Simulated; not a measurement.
# HoB2Co3, PBE: a self-consistent calculation at fixed positions

Program: an electronic-structure code (development build), plane waves with its own PAW datasets. The cell is a known structure type with other elements put in, then strained and with its atoms displaced. It was generated, and needn't be a real material.

## Input

Lengths are in Å, energies in eV and positions fractional. Keys for the starting density, mixing and convergence are left out.

```yaml
crystal:
  lattice:
    - [5.127552, -0.121821, 0.014708]
    - [-2.669276, 4.490436, 0.028866]
    - [0.009063, 0.02577, 3.075974]
  atoms:
    - { symbol: Ho, position: [0.001188, 0.014417, 0.979206] }
    - { symbol: B, position: [0.315854, 0.661823, 0.001327] }
    - { symbol: B, position: [0.645772, 0.328373, 0.02308] }
    - { symbol: Co, position: [0.523791, 0.005775, 0.475268] }
    - { symbol: Co, position: [0.519622, 0.503629, 0.501351] }
    - { symbol: Co, position: [0.988679, 0.518785, 0.546269] }
kpoints:
  mp_grid: { grid: [4, 4, 6], shift: [0.0, 0.5, 0.5] }
magnetization:
  spin_polarized: false
scf:
  occupations: { method: fermi_dirac }
  lower_state_search: "off"
hamiltonian:
  pseudopotentials: { kind: paw }
  xc: pbe
basis:
  ecutwfc: 420
```

## Result

- Free energy: -27009.2645 eV per cell, -4501.5441 eV per atom (its zero depends on the PAW datasets)
- Energy extrapolated to zero smearing: -27008.8733 eV per cell
- Valence electrons: 78
- k-points at the start of the run: 48
- Spin: not polarised

Electrons near each atom are the smooth valence density's integral over a sphere (radii in Å: Ho 1.40, B 1.15, Co 1.39). The spheres may overlap, only waves up to 11 Å⁻¹ are summed, and the values aren't ionic charges.

| Atom | Electrons |
|---|---|
| Ho 1 | 19.05 |
| B 2 | 2.84 |
| B 3 | 2.98 |
| Co 4 | 17.16 |
| Co 5 | 17.13 |
| Co 6 | 17.20 |

Long-wave Fourier components of the smooth valence density, as its integral over the cell times exp(-iG·r), in electrons:

| h k l | d, Å | Re | Im |
|---|---|---|---|
| 1 -1 0 | 4.528 | 0.26 | -1.39 |
| 0 1 0 | 4.425 | 0.00 | -0.06 |
| 1 0 0 | 4.345 | 0.17 | 4.64 |
| 0 0 1 | 3.076 | -21.1 | 3.37 |
| 1 -2 0 | 2.611 | 1.90 | 7.57 |
| 2 -1 0 | 2.562 | 2.62 | -2.00 |
| 1 -1 -1 | 2.548 | 20.9 | 2.60 |
| 0 1 1 | 2.546 | 21.4 | -5.80 |
| 1 -1 1 | 2.541 | 22.0 | 3.08 |
| 1 0 1 | 2.527 | 22.5 | 2.54 |
| 0 1 -1 | 2.506 | 22.1 | 1.30 |
| 1 1 0 | 2.506 | 2.27 | 0.15 |
| 1 0 -1 | 2.494 | 22.0 | -10.6 |
| 2 -2 0 | 2.264 | 40.2 | 1.02 |

This state isn't known to be the ground state.
